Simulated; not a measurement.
# ClLuO3Bi2, r2SCAN: a self-consistent calculation at fixed positions

Program: an electronic-structure code (development build), plane waves with its own PAW datasets. The cell is a crystal's, with a point defect. It was generated, and needn't be a real material.

## Input

Lengths are in Å, energies in eV and positions fractional. Keys for the starting density, mixing and convergence are left out.

```yaml
crystal:
  lattice:
    - [3.87936, -0.022766, -0.047426]
    - [-0.022766, 3.947115, -0.027739]
    - [-0.109857, -0.064253, 8.884504]
  atoms:
    - { symbol: Cl, position: [0.064046, 0.042384, 0.493896] }
    - { symbol: Lu, position: [0.995954, 0.017471, 0.007786] }
    - { symbol: O, position: [0.93223, 0.452923, 0.86086] }
    - { symbol: O, position: [0.539345, 0.027389, 0.145632] }
    - { symbol: O, position: [0.985355, 0.49582, 0.139231] }
    - { symbol: Bi, position: [0.483335, 0.432966, 0.678616] }
    - { symbol: Bi, position: [0.466736, 0.483506, 0.291655] }
kpoints:
  mp_grid: { grid: [5, 5, 2], shift: [0.5, 0.0, 0.0] }
magnetization:
  spin_polarized: false
scf:
  occupations: { method: fermi_dirac }
  lower_state_search: "off"
hamiltonian:
  pseudopotentials: { kind: paw }
  xc: r2scan
basis:
  ecutwfc: 500
```

## Result

- Free energy: -42358.9726 eV per cell, -6051.2818 eV per atom (its zero depends on the PAW datasets)
- Energy extrapolated to zero smearing: -42358.9444 eV per cell
- Valence electrons: 80
- k-points at the start of the run: 26
- Spin: not polarised

Electrons near each atom are the smooth valence density's integral over a sphere (radii in Å: Cl 1.28, Lu 1.40, O 0.95, Bi 1.40). The spheres may overlap, only waves up to 11 Å⁻¹ are summed, and the values aren't ionic charges.

| Atom | Electrons |
|---|---|
| Cl 1 | 6.24 |
| Lu 2 | 22.92 |
| O 3 | 5.61 |
| O 4 | 5.70 |
| O 5 | 5.69 |
| Bi 6 | 12.65 |
| Bi 7 | 12.60 |

Long-wave Fourier components of the smooth valence density, as its integral over the cell times exp(-iG·r), in electrons:

| h k l | d, Å | Re | Im |
|---|---|---|---|
| 0 0 1 | 8.882 | 18.7 | -6.83 |
| 0 0 2 | 4.441 | 6.21 | -9.91 |
| 0 1 0 | 3.947 | 0.10 | -11.0 |
| 1 0 0 | 3.878 | 9.14 | -0.51 |
| 0 1 -1 | 3.626 | 14.6 | 2.89 |
| 0 1 1 | 3.587 | 19.9 | -4.12 |
| 1 0 -1 | 3.587 | 25.7 | 2.76 |
| 1 0 1 | 3.522 | 23.0 | 8.03 |
| 0 1 -2 | 2.971 | 33.3 | 4.30 |
| 0 0 3 | 2.961 | 14.4 | -1.08 |
| 1 0 -2 | 2.958 | 31.1 | -4.37 |
| 0 1 2 | 2.929 | 29.6 | -3.61 |
| 1 0 2 | 2.886 | 30.4 | 4.93 |
| 1 -1 0 | 2.783 | 20.6 | -0.20 |

This state isn't known to be the ground state.
